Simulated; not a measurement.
# Cr8Sb8C, PBE: a self-consistent calculation at fixed positions

Program: an electronic-structure code (development build), plane waves with its own PAW datasets. The cell is a crystal's, with a point defect. It was generated, and needn't be a real material.

## Input

Lengths are in Å, energies in eV and positions fractional. Keys for the starting density, mixing and convergence are left out.

```yaml
crystal:
  lattice:
    - [6.080824, 3.518367, 0.021632]
    - [-4.085291, 7.091134, -0.070373]
    - [0.037621, -0.032084, 5.226102]
  atoms:
    - { symbol: Cr, position: [0.014536, 0.991849, 0.984969] }
    - { symbol: Cr, position: [0.987226, 0.484949, 0.013076] }
    - { symbol: Cr, position: [0.513588, 0.74296, 0.024768] }
    - { symbol: Cr, position: [0.5117, 0.248982, 0.005608] }
    - { symbol: Cr, position: [0.975117, 0.980572, 0.528263] }
    - { symbol: Cr, position: [0.029369, 0.492545, 0.49183] }
    - { symbol: Cr, position: [0.519737, 0.73688, 0.498863] }
    - { symbol: Cr, position: [0.491575, 0.27688, 0.457993] }
    - { symbol: Sb, position: [0.158698, 0.25755, 0.210559] }
    - { symbol: Sb, position: [0.158739, 0.753827, 0.209333] }
    - { symbol: Sb, position: [0.683157, 0.993383, 0.297943] }
    - { symbol: Sb, position: [0.649918, 0.520716, 0.227319] }
    - { symbol: Sb, position: [0.3673, 0.514311, 0.68844] }
    - { symbol: Sb, position: [0.31957, 0.012276, 0.708603] }
    - { symbol: Sb, position: [0.848023, 0.254337, 0.732522] }
    - { symbol: Sb, position: [0.77875, 0.748363, 0.742582] }
    - { symbol: C, position: [0.38005, 0.479503, 0.271282] }
kpoints:
  mp_grid: { grid: [3, 3, 4], shift: [0.5, 0.0, 0.0] }
magnetization:
  spin_polarized: false
scf:
  occupations: { method: fermi_dirac }
  lower_state_search: "off"
hamiltonian:
  pseudopotentials: { kind: paw }
  xc: pbe
basis:
  ecutwfc: 420
```

## Result

- Free energy: -79133.4099 eV per cell, -4654.9065 eV per atom (its zero depends on the PAW datasets)
- Energy extrapolated to zero smearing: -79132.9987 eV per cell
- Valence electrons: 236
- k-points at the start of the run: 19
- Spin: not polarised

Electrons near each atom are the smooth valence density's integral over a sphere (radii in Å: Cr 1.40, Sb 1.40, C 1.06). The spheres may overlap, only waves up to 11 Å⁻¹ are summed, and the values aren't ionic charges.

| Atom | Electrons |
|---|---|
| Cr 1 | 13.59 |
| Cr 2 | 13.59 |
| Cr 3 | 13.88 |
| Cr 4 | 13.43 |
| Cr 5 | 13.75 |
| Cr 6 | 13.48 |
| Cr 7 | 14.23 |
| Cr 8 | 13.86 |
| Sb 9 | 13.39 |
| Sb 10 | 13.29 |
| Sb 11 | 13.34 |
| Sb 12 | 13.84 |
| Sb 13 | 13.55 |
| Sb 14 | 13.22 |
| Sb 15 | 13.30 |
| Sb 16 | 13.54 |
| C 17 | 3.88 |

Long-wave Fourier components of the smooth valence density, as its integral over the cell times exp(-iG·r), in electrons:

| h k l | d, Å | Re | Im |
|---|---|---|---|
| 0 1 0 | 8.183 | -8.17 | 2.66 |
| 1 0 0 | 7.025 | -6.20 | 2.61 |
| 1 1 0 | 5.335 | 4.14 | -2.42 |
| 1 -1 0 | 5.325 | 17.4 | 9.21 |
| 0 0 1 | 5.225 | -5.59 | -7.12 |
| 0 1 -1 | 4.439 | -0.05 | -10.1 |
| 0 1 1 | 4.370 | -1.21 | 7.60 |
| 1 0 1 | 4.205 | 2.76 | 4.13 |
| 1 0 -1 | 4.180 | 11.4 | -5.69 |
| 0 2 0 | 4.091 | 2.29 | 4.86 |
| 1 -1 1 | 3.760 | -3.10 | -8.24 |
| 1 1 -1 | 3.746 | -9.76 | -12.2 |
| 1 1 1 | 3.721 | 9.65 | -7.99 |
| 1 -1 -1 | 3.700 | -3.78 | -11.9 |

This state isn't known to be the ground state.
